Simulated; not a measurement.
# Er2As4Cu2, PBE: a self-consistent calculation at fixed positions

Program: an electronic-structure code (development build), plane waves with its own PAW datasets. The cell is strained, with displaced atoms. It was generated, and needn't be a real material.

## Input

Lengths are in Å, energies in eV and positions fractional. Keys for the starting density, mixing and convergence are left out.

```yaml
crystal:
  lattice:
    - [3.891565, 0.001222, -0.000797]
    - [0.001222, 3.889201, 0.001851]
    - [-0.002021, 0.004695, 9.868213]
  atoms:
    - { symbol: Er, position: [0.272674, 0.272954, 0.225116], spin: 3.0 }
    - { symbol: Er, position: [0.76754, 0.7791, 0.764262], spin: -3.0 }
    - { symbol: As, position: [0.740625, 0.252344, 0.998897] }
    - { symbol: As, position: [0.273926, 0.801012, 0.997101] }
    - { symbol: As, position: [0.716928, 0.743944, 0.332663] }
    - { symbol: As, position: [0.261019, 0.287096, 0.660594] }
    - { symbol: Cu, position: [0.731942, 0.228133, 0.51165], spin: 1.0 }
    - { symbol: Cu, position: [0.218323, 0.705045, 0.511816], spin: -1.0 }
kpoints:
  mp_grid: { grid: [5, 5, 2], shift: [0.0, 0.0, 0.5] }
magnetization:
  spin_polarized: true
scf:
  occupations: { method: fermi_dirac, width: 0.0199 }
hamiltonian:
  pseudopotentials: { kind: paw }
  xc: pbe
basis:
  ecutwfc: 420
```

## Result

- Free energy: -56854.7370 eV per cell, -7106.8421 eV per atom (its zero depends on the PAW datasets)
- Energy extrapolated to zero smearing: -56854.7320 eV per cell
- Valence electrons: 142
- k-points at the start of the run: 25
- Spin: collinear
- Total spin moment of the cell: about 0.0 μB

Electrons near each atom are the smooth valence density's integral over a sphere (radii in Å: Er 1.40, As 1.40, Cu 1.40). The spheres may overlap, only waves up to 11 Å⁻¹ are summed, and the values aren't ionic charges. The spin moments are the program's own, from other spheres that don't overlap.

| Atom | Electrons | Spin moment, μB |
|---|---|---|
| Er 1 | 19.99 | 2.64 |
| Er 2 | 19.97 | -2.63 |
| As 3 | 14.10 | 0.00 |
| As 4 | 14.10 | 0.01 |
| As 5 | 14.22 | 0.01 |
| As 6 | 14.44 | -0.01 |
| Cu 7 | 18.66 | 0.00 |
| Cu 8 | 18.75 | -0.01 |

Long-wave Fourier components of the smooth valence density, as the integral over the cell of the density times exp(-iG·r), in electrons:

| h k l | d, Å | Re | Im |
|---|---|---|---|
| 0 0 1 | 9.868 | -17.8 | 2.94 |
| 0 0 2 | 4.934 | 11.6 | -7.26 |
| 1 0 0 | 3.892 | -4.84 | 0.18 |
| 0 1 0 | 3.889 | -1.30 | -0.87 |
| 1 0 -1 | 3.621 | 10.2 | -6.14 |
| 1 0 1 | 3.620 | -14.8 | 4.84 |
| 0 1 1 | 3.619 | -5.46 | 2.36 |
| 0 1 -1 | 3.617 | 19.7 | -4.21 |
| 0 0 3 | 3.289 | 1.83 | 7.73 |
| 1 0 -2 | 3.056 | 25.5 | -0.37 |
| 0 1 2 | 3.056 | -23.4 | 1.09 |
| 1 0 2 | 3.055 | -23.7 | -1.40 |
| 0 1 -2 | 3.053 | 26.5 | -5.55 |
| 1 1 0 | 2.752 | -0.42 | 14.4 |

This state isn't known to be the ground state. An open f shell has many self-consistent states, and a run often ends in a higher one.
